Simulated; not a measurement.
# GdN2Al3, LDA: a self-consistent calculation at fixed positions

Program: an electronic-structure code (development build), plane waves with its own PAW datasets. The cell is a known structure type with other elements put in, at an estimated volume. It was generated, and needn't be a real material.

## Input

Lengths are in Å, energies in eV and positions fractional. Keys for the starting density, mixing and convergence are left out.

```yaml
crystal:
  lattice:
    - [5.203975, 0.0, 0.0]
    - [-2.601987, 4.506779, 0.0]
    - [0.0, 0.0, 4.047547]
  atoms:
    - { symbol: Gd, position: [0.0, 0.0, 0.0] }
    - { symbol: "N", position: [0.3333, 0.6667, 0.0] }
    - { symbol: "N", position: [0.6666, 0.3333, 0.0] }
    - { symbol: Al, position: [0.5, 0.0, 0.5] }
    - { symbol: Al, position: [0.5, 0.5, 0.5] }
    - { symbol: Al, position: [0.0, 0.5, 0.5] }
kpoints:
  mp_grid: { grid: [4, 4, 5], shift: [0.0, 0.0, 0.0] }
magnetization:
  spin_polarized: false
scf:
  occupations: { method: fermi_dirac }
  lower_state_search: "off"
hamiltonian:
  pseudopotentials: { kind: paw }
  xc: lda
basis:
  ecutwfc: 420
```

## Result

- Free energy: -11405.8402 eV per cell, -1900.9734 eV per atom (its zero depends on the PAW datasets)
- Energy extrapolated to zero smearing: -11405.4055 eV per cell
- Valence electrons: 37
- k-points at the start of the run: 21
- Spin: not polarised

Electrons near each atom are the smooth valence density's integral over a sphere (radii in Å: Gd 1.40, N 1.02, Al 1.40). The spheres may overlap, only waves up to 11 Å⁻¹ are summed, and the values aren't ionic charges.

| Atom | Electrons |
|---|---|
| Gd 1 | 15.78 |
| N 2 | 4.48 |
| N 3 | 4.48 |
| Al 4 | 2.11 |
| Al 5 | 2.11 |
| Al 6 | 2.11 |

Long-wave Fourier components of the smooth valence density, as its integral over the cell times exp(-iG·r), in electrons:

| h k l | d, Å | Re | Im |
|---|---|---|---|
| 0 1 0 | 4.507 | 8.05 | 0.00 |
| 1 -1 0 | 4.507 | 8.05 | 0.00 |
| 1 0 0 | 4.507 | 8.05 | 0.00 |
| 0 0 1 | 4.048 | 17.5 | 0.00 |
| 0 1 1 | 3.011 | 7.60 | 0.00 |
| 0 1 -1 | 3.011 | 7.60 | 0.00 |
| 1 0 1 | 3.011 | 7.59 | 0.00 |
| 1 0 -1 | 3.011 | 7.59 | 0.00 |
| 1 -1 1 | 3.011 | 7.59 | 0.00 |
| 1 -1 -1 | 3.011 | 7.59 | 0.00 |
| 1 1 0 | 2.602 | 14.8 | 0.00 |
| 1 -2 0 | 2.602 | 14.8 | 0.00 |
| 2 -1 0 | 2.602 | 14.8 | 0.00 |
| 0 2 0 | 2.253 | 5.24 | 0.00 |

This state isn't known to be the ground state.
